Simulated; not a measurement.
# EuO2, a composed functional: a self-consistent calculation at fixed positions

Program: an electronic-structure code (development build), plane waves with its own PAW datasets. The system is an isolated atom, molecule or cluster in a periodic box.

## Input

Lengths are in Å, energies in eV and positions fractional. Keys for the starting density, mixing and convergence are left out.

```yaml
crystal:
  lattice:
    - [11.942029, 0.0, 0.0]
    - [0.0, 11.942029, 0.0]
    - [0.0, 0.0, 11.942029]
  atoms:
    - { symbol: Eu, position: [0.5, 0.5, 0.5], spin: 7 }
    - { symbol: O, position: [0.496003607, 0.619256513, 0.636385794] }
    - { symbol: O, position: [0.50356706, 0.395563744, 0.661379442] }
kpoints:
  mp_grid: { grid: [1, 1, 1], shift: [0.0, 0.0, 0.0] }
magnetization:
  spin_polarized: true
scf:
  occupations: { method: gaussian, width: 0.0384 }
hamiltonian:
  pseudopotentials: { kind: paw }
  xc:
    exchange: { pbe: { weight: 1.0, kappa: 1.064, mu: 0.136 } }
    correlation: lda
total_charge: -1
basis:
  ecutwfc: 420
```

## Result

- Free energy: -9879.2183 eV per cell, -3293.0728 eV per atom (its zero depends on the PAW datasets)
- Energy extrapolated to zero smearing: -9879.2183 eV per cell
- Valence electrons: 30
- k-points at the start of the run: 1
- Spin: collinear
- Total spin moment of the cell: about 6.0 μB

Electrons near each atom are the smooth valence density's integral over a sphere (radii in Å: Eu 1.40, O 0.95). The spheres may overlap, only waves up to 11 Å⁻¹ are summed, and the values aren't ionic charges. The spin moments are the program's own, from other spheres that don't overlap.

| Atom | Electrons | Spin moment, μB |
|---|---|---|
| Eu 1 | 14.96 | 6.33 |
| O 2 | 5.42 | -0.48 |
| O 3 | 5.37 | -0.61 |

Long-wave Fourier components of the smooth valence density, as its integral over the cell times exp(-iG·r), in electrons:

| h k l | d, Å | Re | Im |
|---|---|---|---|
| 0 0 1 | 11.942 | -23.5 | 10.4 |
| 0 1 0 | 11.942 | -25.7 | 0.45 |
| 1 0 0 | 11.942 | -28.9 | -0.02 |
| 0 1 1 | 8.444 | 20.8 | -8.46 |
| 0 1 -1 | 8.444 | 20.7 | 6.88 |
| 1 0 1 | 8.444 | 22.7 | -10.1 |
| 1 0 -1 | 8.444 | 22.7 | 10.1 |
| 1 1 0 | 8.444 | 25.0 | -0.44 |
| 1 -1 0 | 8.444 | 24.6 | 0.45 |
| 1 1 1 | 6.895 | -20.2 | 8.35 |
| 1 1 -1 | 6.895 | -20.2 | -6.85 |
| 1 -1 1 | 6.895 | -19.9 | 6.51 |
| 1 -1 -1 | 6.895 | -20.0 | -8.07 |
| 0 0 2 | 5.971 | 10.4 | -11.3 |

This state isn't known to be the ground state.
